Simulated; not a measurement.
# Sr2GaTaO6, Hartree-Fock: a self-consistent calculation at fixed positions

Program: an electronic-structure code (development build), plane waves with its own PAW datasets. The cell matches entry 2100516 of the Crystallography Open Database, at 0.999 times its volume per atom.

## Input

Lengths are in Å, energies in eV and positions fractional. Keys for the starting density, mixing and convergence are left out.

```yaml
crystal:
  lattice:
    - [0.0, 5.573134, 0.0]
    - [5.573134, 0.0, 0.0]
    - [2.786567, 2.786567, -3.945846]
  atoms:
    - { symbol: Sr, position: [0.75, 0.25, 0.5] }
    - { symbol: Sr, position: [0.25, 0.75, 0.5] }
    - { symbol: Ga, position: [0.0, 0.0, 0.0] }
    - { symbol: Ta, position: [0.5, 0.5, 0.0] }
    - { symbol: O, position: [0.2499, 0.2499, 0.5002] }
    - { symbol: O, position: [0.7501, 0.7501, 0.4998] }
    - { symbol: O, position: [0.2327, 0.2671, 0.0] }
    - { symbol: O, position: [0.2671, 0.7673, 0.0] }
    - { symbol: O, position: [0.7673, 0.7329, 0.0] }
    - { symbol: O, position: [0.7329, 0.2327, 0.0] }
kpoints:
  mp_grid: { grid: [2, 2, 3], shift: [0, 0, 0] }
magnetization:
  spin_polarized: false
scf:
  occupations: { method: fermi_dirac, width: 0.0512 }
hamiltonian:
  pseudopotentials: { kind: paw }
  xc: hf
basis:
  ecutwfc: 420
```

## Result

The hybrid ran on the mesh above. Its free energy and density were then corrected to a 4×4×5 mesh, by adding the change that a PBE run showed between the two meshes.

- Free energy: -23927.5727 eV per cell, -2392.7573 eV per atom (its zero depends on the PAW datasets)
- Valence electrons: 82
- k-points at the start of the run: 8
- Spin: not polarised

Electrons near each atom are the smooth valence density's integral over a sphere (radii in Å: Sr 1.40, Ga 1.40, Ta 1.40, O 0.95). The spheres may overlap, only waves up to 11 Å⁻¹ are summed, and the values aren't ionic charges.

| Atom | Electrons |
|---|---|
| Sr 1 | 7.97 |
| Sr 2 | 7.97 |
| Ga 3 | 12.81 |
| Ta 4 | 11.74 |
| O 5 | 5.92 |
| O 6 | 5.92 |
| O 7 | 5.92 |
| O 8 | 5.92 |
| O 9 | 5.92 |
| O 10 | 5.92 |

Long-wave Fourier components of the smooth valence density, as the integral over the cell of the density times exp(-iG·r), in electrons:

| h k l | d, Å | Re | Im |
|---|---|---|---|
| 0 1 0 | 4.552 | 1.69 | 0.00 |
| 0 1 1 | 4.552 | 1.69 | 0.00 |
| 1 0 0 | 4.552 | 1.69 | 0.00 |
| 1 0 1 | 4.552 | 1.69 | 0.00 |
| 0 0 1 | 3.946 | 16.6 | 0.00 |
| 1 1 1 | 3.941 | 16.3 | 0.00 |
| 1 -1 0 | 3.941 | 16.3 | 0.00 |
| 1 1 0 | 2.788 | 13.7 | 0.00 |
| 1 1 2 | 2.788 | 13.7 | 0.00 |
| 1 -1 1 | 2.788 | 13.7 | 0.00 |
| 1 -1 -1 | 2.788 | 13.7 | 0.00 |
| 0 2 1 | 2.787 | 14.3 | 0.00 |
| 2 0 1 | 2.787 | 14.3 | 0.00 |
| 0 1 2 | 2.379 | 3.29 | 0.00 |

This state isn't known to be the ground state.
